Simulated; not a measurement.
# Sn4Ga2Nb10, r2SCAN: a self-consistent calculation at fixed positions

Program: an electronic-structure code (development build), plane waves with its own PAW datasets. The cell is disordered. It was generated, and needn't be a real material.

## Input

Lengths are in Å, energies in eV and positions fractional. Keys for the starting density, mixing and convergence are left out.

```yaml
crystal:
  lattice:
    - [5.769232, 1.208128, 0.26074]
    - [-0.761754, 8.029479, 0.239165]
    - [0.858271, 1.659599, 6.962438]
  atoms:
    - { symbol: Sn, position: [0.054994, 0.57303, 0.720642] }
    - { symbol: Sn, position: [0.152886, 0.67329, 0.018528] }
    - { symbol: Sn, position: [0.475712, 0.436745, 0.267221] }
    - { symbol: Sn, position: [0.837628, 0.124835, 0.381856] }
    - { symbol: Ga, position: [0.078785, 0.262517, 0.066186] }
    - { symbol: Ga, position: [0.618874, 0.92912, 0.669459] }
    - { symbol: Nb, position: [0.785051, 0.835696, 0.268251] }
    - { symbol: Nb, position: [0.247482, 0.739428, 0.349621] }
    - { symbol: Nb, position: [0.326529, 0.987825, 0.98075] }
    - { symbol: Nb, position: [0.692082, 0.683736, 0.973403] }
    - { symbol: Nb, position: [0.520049, 0.622172, 0.652123] }
    - { symbol: Nb, position: [0.404481, 0.097645, 0.313922] }
    - { symbol: Nb, position: [0.514265, 0.266993, 0.640762] }
    - { symbol: Nb, position: [0.072903, 0.330171, 0.512727] }
    - { symbol: Nb, position: [0.141222, 0.909126, 0.672675] }
    - { symbol: Nb, position: [0.820984, 0.10758, 0.909057] }
kpoints:
  mp_grid: { grid: [3, 3, 3], shift: [0.0, 0.5, 0.5] }
magnetization:
  spin_polarized: false
scf:
  occupations: { method: fermi_dirac }
  lower_state_search: "off"
hamiltonian:
  pseudopotentials: { kind: paw }
  xc: r2scan
basis:
  ecutwfc: 500
```

## Result

- Free energy: -77363.4378 eV per cell, -4835.2149 eV per atom (its zero depends on the PAW datasets)
- Energy extrapolated to zero smearing: -77363.2088 eV per cell
- Valence electrons: 212
- k-points at the start of the run: 14
- Spin: not polarised

Electrons near each atom are the smooth valence density's integral over a sphere (radii in Å: Sn 1.40, Ga 1.40, Nb 1.40). The spheres may overlap, only waves up to 11 Å⁻¹ are summed, and the values aren't ionic charges.

| Atom | Electrons |
|---|---|
| Sn 1 | 12.68 |
| Sn 2 | 12.63 |
| Sn 3 | 12.58 |
| Sn 4 | 12.74 |
| Ga 5 | 12.18 |
| Ga 6 | 12.55 |
| Nb 7 | 11.29 |
| Nb 8 | 11.44 |
| Nb 9 | 11.42 |
| Nb 10 | 11.40 |
| Nb 11 | 11.33 |
| Nb 12 | 11.37 |
| Nb 13 | 11.38 |
| Nb 14 | 11.28 |
| Nb 15 | 11.41 |
| Nb 16 | 11.20 |

Long-wave Fourier components of the smooth valence density, as its integral over the cell times exp(-iG·r), in electrons:

| h k l | d, Å | Re | Im |
|---|---|---|---|
| 0 1 0 | 7.803 | 15.4 | 7.92 |
| 0 0 1 | 6.865 | -5.99 | 3.12 |
| 0 1 1 | 5.865 | -9.86 | 9.68 |
| 1 0 0 | 5.761 | -1.44 | -9.95 |
| 1 0 1 | 4.881 | 7.88 | 0.52 |
| 1 1 0 | 4.787 | 1.12 | 9.24 |
| 0 1 -1 | 4.652 | 11.8 | 12.7 |
| 1 1 1 | 4.617 | -4.74 | -18.4 |
| 1 -1 0 | 4.497 | -6.00 | 16.6 |
| 1 0 -1 | 4.058 | 16.7 | -4.42 |
| 0 2 0 | 3.902 | -10.8 | -15.9 |
| 0 2 1 | 3.786 | 0.28 | -3.10 |
| 1 -1 1 | 3.783 | 3.71 | -17.3 |
| 1 -1 -1 | 3.740 | 0.14 | 9.29 |

This state isn't known to be the ground state.
